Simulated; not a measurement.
# LuI2O2, a composed functional: a self-consistent calculation at fixed positions

Program: an electronic-structure code (development build), plane waves with its own PAW datasets. The cell is a crystal's, with a point defect. It was generated, and needn't be a real material.

## Input

Lengths are in Å, energies in eV and positions fractional. Keys for the starting density, mixing and convergence are left out.

```yaml
crystal:
  lattice:
    - [3.955718, -0.029787, -0.000214]
    - [-0.029787, 3.92811, 0.039006]
    - [-0.00051, 0.092892, 9.347935]
  atoms:
    - { symbol: Lu, position: [0.245054, 0.247643, 0.625107] }
    - { symbol: I, position: [0.289715, 0.270139, 0.177148] }
    - { symbol: I, position: [0.643864, 0.720868, 0.794351] }
    - { symbol: O, position: [0.732928, 0.370647, 0.518133] }
    - { symbol: O, position: [0.225153, 0.732643, 0.511577] }
kpoints:
  mp_grid: { grid: [5, 5, 2], shift: [0.0, 0.5, 0.5] }
magnetization:
  spin_polarized: false
scf:
  occupations: { method: fermi_dirac, width: 0.0373 }
  lower_state_search: "off"
hamiltonian:
  pseudopotentials: { kind: paw }
  xc: { exchange: rpw86, correlation: pbe }
basis:
  ecutwfc: 420
```

## Result

- Free energy: -31079.2286 eV per cell, -6215.8457 eV per atom (its zero depends on the PAW datasets)
- Energy extrapolated to zero smearing: -31079.2035 eV per cell
- Valence electrons: 71
- k-points at the start of the run: 25
- Spin: not polarised

Electrons near each atom are the smooth valence density's integral over a sphere (radii in Å: Lu 1.40, I 1.40, O 0.95). The spheres may overlap, only waves up to 11 Å⁻¹ are summed, and the values aren't ionic charges.

| Atom | Electrons |
|---|---|
| Lu 1 | 22.98 |
| I 2 | 14.80 |
| I 3 | 15.12 |
| O 4 | 5.42 |
| O 5 | 5.43 |

Long-wave Fourier components of the smooth valence density, as its integral over the cell times exp(-iG·r), in electrons:

| h k l | d, Å | Re | Im |
|---|---|---|---|
| 0 0 1 | 9.347 | -17.0 | 18.8 |
| 0 0 2 | 4.673 | -8.86 | -26.1 |
| 1 0 0 | 3.955 | -9.84 | -21.7 |
| 0 1 0 | 3.927 | -7.55 | -18.1 |
| 0 1 1 | 3.647 | -5.53 | 9.09 |
| 1 0 1 | 3.643 | -9.63 | 6.83 |
| 1 0 -1 | 3.643 | 1.81 | 14.9 |
| 0 1 -1 | 3.595 | 10.3 | 11.0 |
| 0 0 3 | 3.115 | -13.9 | 9.81 |
| 0 1 2 | 3.036 | -31.8 | -0.66 |
| 1 0 2 | 3.019 | -21.7 | -2.76 |
| 1 0 -2 | 3.019 | 36.0 | 1.00 |
| 0 1 -2 | 2.978 | 29.2 | -1.70 |
| 1 -1 0 | 2.808 | 27.3 | 0.10 |

This state isn't known to be the ground state.
